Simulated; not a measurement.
# Ca2O2, r2SCAN: a self-consistent calculation at fixed positions

Program: an electronic-structure code (development build), plane waves with its own PAW datasets. The cell is strained, with displaced atoms. It was generated, and needn't be a real material.

## Input

Lengths are in Å, energies in eV and positions fractional. Keys for the starting density, mixing and convergence are left out.

```yaml
crystal:
  lattice:
    - [-2.405479, -0.031886, 2.40232]
    - [2.373458, 0.010146, 2.370299]
    - [0.042031, 4.745041, -0.02174]
  atoms:
    - { symbol: Ca, position: [0.981622, 0.003018, 0.00317] }
    - { symbol: Ca, position: [0.510334, 0.505553, 0.499564] }
    - { symbol: O, position: [0.009322, 0.001593, 0.495168] }
    - { symbol: O, position: [0.491162, 0.495505, 0.997678] }
kpoints:
  mp_grid: { grid: [5, 5, 4], shift: [0.0, 0.0, 0.0] }
magnetization:
  spin_polarized: false
scf:
  occupations: { method: tetrahedron }
  lower_state_search: "off"
hamiltonian:
  pseudopotentials: { kind: paw }
  xc: r2scan
basis:
  ecutwfc: 500
```

## Result

- Free energy: -4788.1490 eV per cell, -1197.0373 eV per atom (its zero depends on the PAW datasets)
- Valence electrons: 32
- k-points at the start of the run: 51
- Spin: not polarised

Electrons near each atom are the smooth valence density's integral over a sphere (radii in Å: Ca 1.40, O 0.95). The spheres may overlap, only waves up to 11 Å⁻¹ are summed, and the values aren't ionic charges.

| Atom | Electrons |
|---|---|
| Ca 1 | 8.68 |
| Ca 2 | 8.67 |
| O 3 | 5.72 |
| O 4 | 5.72 |

Long-wave Fourier components of the smooth valence density, as its integral over the cell times exp(-iG·r), in electrons:

| h k l | d, Å | Re | Im |
|---|---|---|---|
| 0 0 1 | 4.744 | 0.00 | -0.26 |
| 1 0 0 | 3.399 | -0.03 | 0.55 |
| 0 1 0 | 3.354 | 0.00 | -0.09 |
| 1 0 -1 | 2.788 | 1.81 | 0.57 |
| 0 1 1 | 2.747 | 1.82 | -0.65 |
| 1 0 1 | 2.739 | 1.80 | -0.01 |
| 0 1 -1 | 2.731 | 1.82 | -0.08 |
| 1 -1 0 | 2.389 | 16.7 | 0.39 |
| 1 1 0 | 2.386 | 16.7 | 0.04 |
| 0 0 2 | 2.372 | 16.6 | 0.19 |
| 1 -1 -1 | 2.149 | -0.03 | 1.05 |
| 1 1 -1 | 2.139 | 0.00 | 1.42 |
| 1 1 1 | 2.124 | -0.01 | 1.13 |
| 1 -1 1 | 2.119 | -0.03 | 0.75 |

This state isn't known to be the ground state.
